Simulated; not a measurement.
# N2Ag2O2C2, PBE: a self-consistent calculation at fixed positions

Program: an electronic-structure code (development build), plane waves with its own PAW datasets. The cell is strained, with displaced atoms. It was generated, and needn't be a real material.

## Input

Lengths are in Å, energies in eV and positions fractional. Keys for the starting density, mixing and convergence are left out.

```yaml
crystal:
  lattice:
    - [5.481232, 0.032858, -0.000628]
    - [0.038256, 6.266272, 0.011287]
    - [-0.000392, 0.006051, 3.371903]
  atoms:
    - { symbol: "N", position: [0.784747, 0.248858, 0.219887] }
    - { symbol: "N", position: [0.217133, 0.754051, 0.780049] }
    - { symbol: Ag, position: [0.998337, 0.00106, 0.004996] }
    - { symbol: Ag, position: [0.004717, 0.503824, 0.002326] }
    - { symbol: O, position: [0.378599, 0.246482, 0.451323] }
    - { symbol: O, position: [0.613693, 0.747979, 0.56409] }
    - { symbol: C, position: [0.579825, 0.255948, 0.347851] }
    - { symbol: C, position: [0.424405, 0.745617, 0.686354] }
kpoints:
  mp_grid: { grid: [4, 3, 5], shift: [0.0, 0.5, 0.0] }
magnetization:
  spin_polarized: false
scf:
  occupations: { method: fermi_dirac }
  lower_state_search: "off"
hamiltonian:
  pseudopotentials: { kind: paw }
  xc: pbe
basis:
  ecutwfc: 420
```

## Result

- Free energy: -17582.3014 eV per cell, -2197.7877 eV per atom (its zero depends on the PAW datasets)
- Energy extrapolated to zero smearing: -17582.3014 eV per cell
- Valence electrons: 68
- k-points at the start of the run: 31
- Spin: not polarised

Electrons near each atom are the smooth valence density's integral over a sphere (radii in Å: N 1.02, Ag 1.40, O 0.95, C 1.06). The spheres may overlap, only waves up to 11 Å⁻¹ are summed, and the values aren't ionic charges.

| Atom | Electrons |
|---|---|
| N 1 | 5.41 |
| N 2 | 5.48 |
| Ag 3 | 18.10 |
| Ag 4 | 18.05 |
| O 5 | 6.04 |
| O 6 | 6.13 |
| C 7 | 5.75 |
| C 8 | 6.08 |

Long-wave Fourier components of the smooth valence density, as its integral over the cell times exp(-iG·r), in electrons:

| h k l | d, Å | Re | Im |
|---|---|---|---|
| 0 1 0 | 6.266 | 0.00 | 0.30 |
| 1 0 0 | 5.481 | 21.3 | -0.46 |
| 1 1 0 | 4.150 | 3.94 | 0.41 |
| 1 -1 0 | 4.101 | -3.61 | 0.38 |
| 0 0 1 | 3.372 | 17.5 | 0.06 |
| 0 2 0 | 3.133 | 5.41 | -0.95 |
| 0 1 1 | 2.974 | -13.3 | 0.54 |
| 0 1 -1 | 2.965 | 13.3 | 0.92 |
| 1 0 -1 | 2.872 | 26.3 | 0.95 |
| 1 0 1 | 2.872 | 38.3 | -1.35 |
| 2 0 0 | 2.740 | 20.5 | -0.39 |
| 1 2 0 | 2.734 | 31.8 | -0.63 |
| 1 -2 0 | 2.706 | 31.5 | 0.41 |
| 1 1 1 | 2.620 | 8.97 | 0.22 |

This state isn't known to be the ground state.
